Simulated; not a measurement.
# C4N2H2F2, a composed functional: a self-consistent calculation at fixed positions

Program: an electronic-structure code (development build), plane waves with its own PAW datasets. The system is an isolated atom, molecule or cluster in a periodic box.

## Input

Lengths are in Å, energies in eV and positions fractional. Keys for the starting density, mixing and convergence are left out.

```yaml
crystal:
  lattice:
    - [14.280493, 0.0, 0.0]
    - [0.0, 14.047726, 0.0]
    - [0.0, 0.0, 12.684212]
  atoms:
    - { symbol: C, position: [0.461180365, 0.406556627, 0.43981144] }
    - { symbol: "N", position: [0.5499985, 0.371032592, 0.465463959] }
    - { symbol: "N", position: [0.611865241, 0.426295621, 0.516584825] }
    - { symbol: C, position: [0.58870108, 0.507201261, 0.559076078] }
    - { symbol: C, position: [0.500549637, 0.548594052, 0.541562473] }
    - { symbol: C, position: [0.433607537, 0.495940825, 0.490080502] }
    - { symbol: H, position: [0.41626068, 0.362749356, 0.401743811] }
    - { symbol: H, position: [0.643163321, 0.548131374, 0.598256189] }
    - { symbol: F, position: [0.478939006, 0.637250644, 0.587501126] }
    - { symbol: F, position: [0.356836679, 0.524542351, 0.464046516] }
kpoints:
  mp_grid: { grid: [1, 1, 1], shift: [0.0, 0.0, 0.0] }
magnetization:
  spin_polarized: false
scf:
  occupations: { method: gaussian, width: 0.0675 }
  lower_state_search: "off"
hamiltonian:
  pseudopotentials: { kind: paw }
  xc:
    exchange: { pbe: { weight: 1.0, kappa: 1.065, mu: 0.2401 } }
    correlation: pbe
basis:
  ecutwfc: 420
```

## Result

- Free energy: -3433.4088 eV per cell, -343.3409 eV per atom (its zero depends on the PAW datasets)
- Energy extrapolated to zero smearing: -3433.4088 eV per cell
- Valence electrons: 42
- k-points at the start of the run: 1
- Spin: not polarised

Electrons near each atom are the smooth valence density's integral over a sphere (radii in Å: C 1.06, N 1.02, H 0.66, F 0.96). The spheres may overlap, only waves up to 11 Å⁻¹ are summed, and the values aren't ionic charges.

| Atom | Electrons |
|---|---|
| C 1 | 4.67 |
| N 2 | 5.35 |
| N 3 | 5.54 |
| C 4 | 4.93 |
| C 5 | 4.86 |
| C 6 | 5.62 |
| H 7 | 0.97 |
| H 8 | 0.87 |
| F 9 | 6.76 |
| F 10 | 7.01 |

Long-wave Fourier components of the smooth valence density, as its integral over the cell times exp(-iG·r), in electrons:

| h k l | d, Å | Re | Im |
|---|---|---|---|
| 1 0 0 | 14.280 | -35.5 | -1.64 |
| 0 1 0 | 14.048 | -35.3 | -0.89 |
| 0 0 1 | 12.684 | -38.6 | 2.25 |
| 1 1 0 | 10.014 | 32.3 | 2.35 |
| 1 -1 0 | 10.014 | 26.4 | 1.36 |
| 1 0 1 | 9.483 | 30.0 | -0.86 |
| 1 0 -1 | 9.483 | 35.0 | 3.99 |
| 0 1 1 | 9.414 | 27.9 | -0.26 |
| 0 1 -1 | 9.414 | 37.3 | 2.92 |
| 1 1 1 | 7.860 | -22.8 | -0.72 |
| 1 1 -1 | 7.860 | -37.0 | -4.82 |
| 1 -1 1 | 7.860 | -26.2 | 0.57 |
| 1 -1 -1 | 7.860 | -22.1 | -2.33 |
| 2 0 0 | 7.140 | 20.4 | 1.71 |

This state isn't known to be the ground state.
